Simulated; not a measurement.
# Cd2Sb2Sr, PBE: a self-consistent calculation at fixed positions

Program: an electronic-structure code (development build), plane waves with its own PAW datasets. The cell is a known structure type with other elements put in, then strained and with its atoms displaced. It was generated, and needn't be a real material.

## Input

Lengths are in Å, energies in eV and positions fractional. Keys for the starting density, mixing and convergence are left out.

```yaml
crystal:
  lattice:
    - [4.879493, 0.033819, -0.223996]
    - [-2.410458, 4.076496, 0.121753]
    - [-0.373168, 0.018766, 7.947707]
  atoms:
    - { symbol: Cd, position: [0.309001, 0.665816, 0.624579] }
    - { symbol: Cd, position: [0.668249, 0.343911, 0.369496] }
    - { symbol: Sb, position: [0.336218, 0.671692, 0.259699] }
    - { symbol: Sb, position: [0.655992, 0.33995, 0.74445] }
    - { symbol: Sr, position: [0.998424, 0.986737, 0.99785] }
kpoints:
  mp_grid: { grid: [4, 5, 3], shift: [0.5, 0.0, 0.5] }
magnetization:
  spin_polarized: false
scf:
  occupations: { method: gaussian, width: 0.0329 }
  lower_state_search: "off"
hamiltonian:
  pseudopotentials: { kind: paw }
  xc: pbe
basis:
  ecutwfc: 420
```

## Result

- Free energy: -33024.5965 eV per cell, -6604.9193 eV per atom (its zero depends on the PAW datasets)
- Energy extrapolated to zero smearing: -33024.5965 eV per cell
- Valence electrons: 80
- k-points at the start of the run: 30
- Spin: not polarised

Electrons near each atom are the smooth valence density's integral over a sphere (radii in Å: Cd 1.40, Sb 1.40, Sr 1.40). The spheres may overlap, only waves up to 11 Å⁻¹ are summed, and the values aren't ionic charges.

| Atom | Electrons |
|---|---|
| Cd 1 | 18.69 |
| Cd 2 | 18.70 |
| Sb 3 | 13.19 |
| Sb 4 | 13.18 |
| Sr 5 | 7.99 |

Long-wave Fourier components of the smooth valence density, as its integral over the cell times exp(-iG·r), in electrons:

| h k l | d, Å | Re | Im |
|---|---|---|---|
| 0 0 1 | 7.922 | -18.7 | -0.34 |
| 1 0 0 | 4.208 | -19.4 | -1.21 |
| 1 -1 0 | 4.155 | -21.1 | -2.84 |
| 0 1 0 | 4.093 | -21.8 | 1.44 |
| 0 0 2 | 3.961 | -16.6 | 0.69 |
| 1 0 -1 | 3.841 | 13.6 | 0.10 |
| 1 -1 -1 | 3.810 | 17.4 | 0.62 |
| 0 1 1 | 3.645 | 16.6 | -0.28 |
| 0 1 -1 | 3.628 | 17.7 | -0.64 |
| 1 0 1 | 3.603 | 17.0 | 2.49 |
| 1 -1 1 | 3.561 | 17.0 | -0.27 |
| 1 0 -2 | 3.002 | 37.4 | 1.18 |
| 1 -1 -2 | 2.992 | -7.95 | -1.06 |
| 0 1 2 | 2.855 | 33.9 | 0.17 |

This state isn't known to be the ground state.
